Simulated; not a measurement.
# Rh2B4, PBE: a self-consistent calculation at fixed positions

Program: an electronic-structure code (development build), plane waves with its own PAW datasets. The cell is a known structure type with other elements put in, then strained and with its atoms displaced. It was generated, and needn't be a real material.

## Input

Lengths are in Å, energies in eV and positions fractional. Keys for the starting density, mixing and convergence are left out.

```yaml
crystal:
  lattice:
    - [4.575882, -0.011656, -0.002107]
    - [-0.007147, 2.813722, 0.016753]
    - [-0.001834, 0.023777, 3.95904]
  atoms:
    - { symbol: Rh, position: [0.00025, 0.95338, 0.151681] }
    - { symbol: Rh, position: [0.507356, 0.519039, 0.859411] }
    - { symbol: B, position: [0.78264, 0.997208, 0.641513] }
    - { symbol: B, position: [0.17735, 0.985846, 0.605655] }
    - { symbol: B, position: [0.293283, 0.517599, 0.393718] }
    - { symbol: B, position: [0.679997, 0.504999, 0.357278] }
kpoints:
  mp_grid: { grid: [4, 6, 5], shift: [0.5, 0.5, 0.0] }
magnetization:
  spin_polarized: false
scf:
  occupations: { method: gaussian, width: 0.1535 }
  lower_state_search: "off"
hamiltonian:
  pseudopotentials: { kind: paw }
  xc: pbe
basis:
  ecutwfc: 420
```

## Result

- Free energy: -13429.0055 eV per cell, -2238.1676 eV per atom (its zero depends on the PAW datasets)
- Energy extrapolated to zero smearing: -13428.9894 eV per cell
- Valence electrons: 46
- k-points at the start of the run: 60
- Spin: not polarised

Electrons near each atom are the smooth valence density's integral over a sphere (radii in Å: Rh 1.40, B 1.15). The spheres may overlap, only waves up to 11 Å⁻¹ are summed, and the values aren't ionic charges.

| Atom | Electrons |
|---|---|
| Rh 1 | 17.06 |
| Rh 2 | 17.05 |
| B 3 | 3.46 |
| B 4 | 3.58 |
| B 5 | 3.64 |
| B 6 | 3.44 |

Long-wave Fourier components of the smooth valence density, as its integral over the cell times exp(-iG·r), in electrons:

| h k l | d, Å | Re | Im |
|---|---|---|---|
| 1 0 0 | 4.576 | -0.09 | 0.64 |
| 0 0 1 | 3.959 | 10.1 | -0.56 |
| 1 0 -1 | 2.995 | -0.04 | 16.4 |
| 1 0 1 | 2.993 | -1.15 | -14.8 |
| 0 1 0 | 2.813 | -0.37 | 4.48 |
| 1 -1 0 | 2.402 | 17.7 | -1.72 |
| 1 1 0 | 2.391 | 17.9 | 1.17 |
| 0 1 1 | 2.306 | 0.57 | -8.51 |
| 2 0 0 | 2.288 | 13.7 | -1.33 |
| 0 1 -1 | 2.280 | -1.81 | 12.0 |
| 1 -1 -1 | 2.063 | 9.91 | -0.80 |
| 1 1 1 | 2.056 | 9.73 | 0.16 |
| 1 -1 1 | 2.044 | 5.41 | -0.99 |
| 1 1 -1 | 2.038 | 5.07 | 0.53 |

This state isn't known to be the ground state.
